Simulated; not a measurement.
# Se2Ta, PBE: a self-consistent calculation at fixed positions

Program: an electronic-structure code (development build), plane waves with its own PAW datasets. The cell is a known structure type with other elements put in, then strained and with its atoms displaced. It was generated, and needn't be a real material.

## Input

Lengths are in Å, energies in eV and positions fractional. Keys for the starting density, mixing and convergence are left out.

```yaml
crystal:
  lattice:
    - [3.561097, 0.042943, 0.019921]
    - [1.742898, -3.17653, -0.001889]
    - [-0.089113, -0.060456, -16.265844]
  atoms:
    - { symbol: Se, position: [0.264637, 0.474743, 0.391996] }
    - { symbol: Se, position: [0.261436, 0.457815, 0.603659] }
    - { symbol: Ta, position: [0.936035, 0.117894, 0.50132] }
kpoints:
  mp_grid: { grid: [6, 6, 2], shift: [0.5, 0.0, 0.5] }
magnetization:
  spin_polarized: false
scf:
  occupations: { method: fermi_dirac, width: 0.12 }
  lower_state_search: "off"
hamiltonian:
  pseudopotentials: { kind: paw }
  xc: pbe
basis:
  ecutwfc: 420
```

## Result

- Free energy: -20872.5981 eV per cell, -6957.5327 eV per atom (its zero depends on the PAW datasets)
- Energy extrapolated to zero smearing: -20872.5448 eV per cell
- Valence electrons: 45
- k-points at the start of the run: 36
- Spin: not polarised

Electrons near each atom are the smooth valence density's integral over a sphere (radii in Å: Se 1.40, Ta 1.40). The spheres may overlap, only waves up to 11 Å⁻¹ are summed, and the values aren't ionic charges.

| Atom | Electrons |
|---|---|
| Se 1 | 14.97 |
| Se 2 | 15.06 |
| Ta 3 | 10.92 |

Long-wave Fourier components of the smooth valence density, as its integral over the cell times exp(-iG·r), in electrons:

| h k l | d, Å | Re | Im |
|---|---|---|---|
| 0 0 1 | 16.265 | -37.4 | -0.24 |
| 0 0 2 | 8.132 | 18.8 | 0.01 |
| 0 0 3 | 5.422 | 1.32 | 0.72 |
| 0 0 4 | 4.066 | -13.9 | -1.51 |
| 0 0 5 | 3.253 | 15.4 | 1.82 |
| 0 1 0 | 3.197 | -17.0 | -9.46 |
| 1 0 0 | 3.143 | 4.45 | -19.7 |
| 0 1 1 | 3.142 | 12.9 | 8.75 |
| 0 1 -1 | 3.133 | 11.5 | 7.88 |
| 1 0 -1 | 3.093 | -4.50 | 14.6 |
| 1 1 0 | 3.080 | 3.43 | 19.7 |
| 1 0 1 | 3.078 | -4.95 | 15.0 |
| 1 1 -1 | 3.029 | -4.28 | -14.1 |
| 1 1 1 | 3.023 | -3.55 | -15.6 |

This state isn't known to be the ground state.
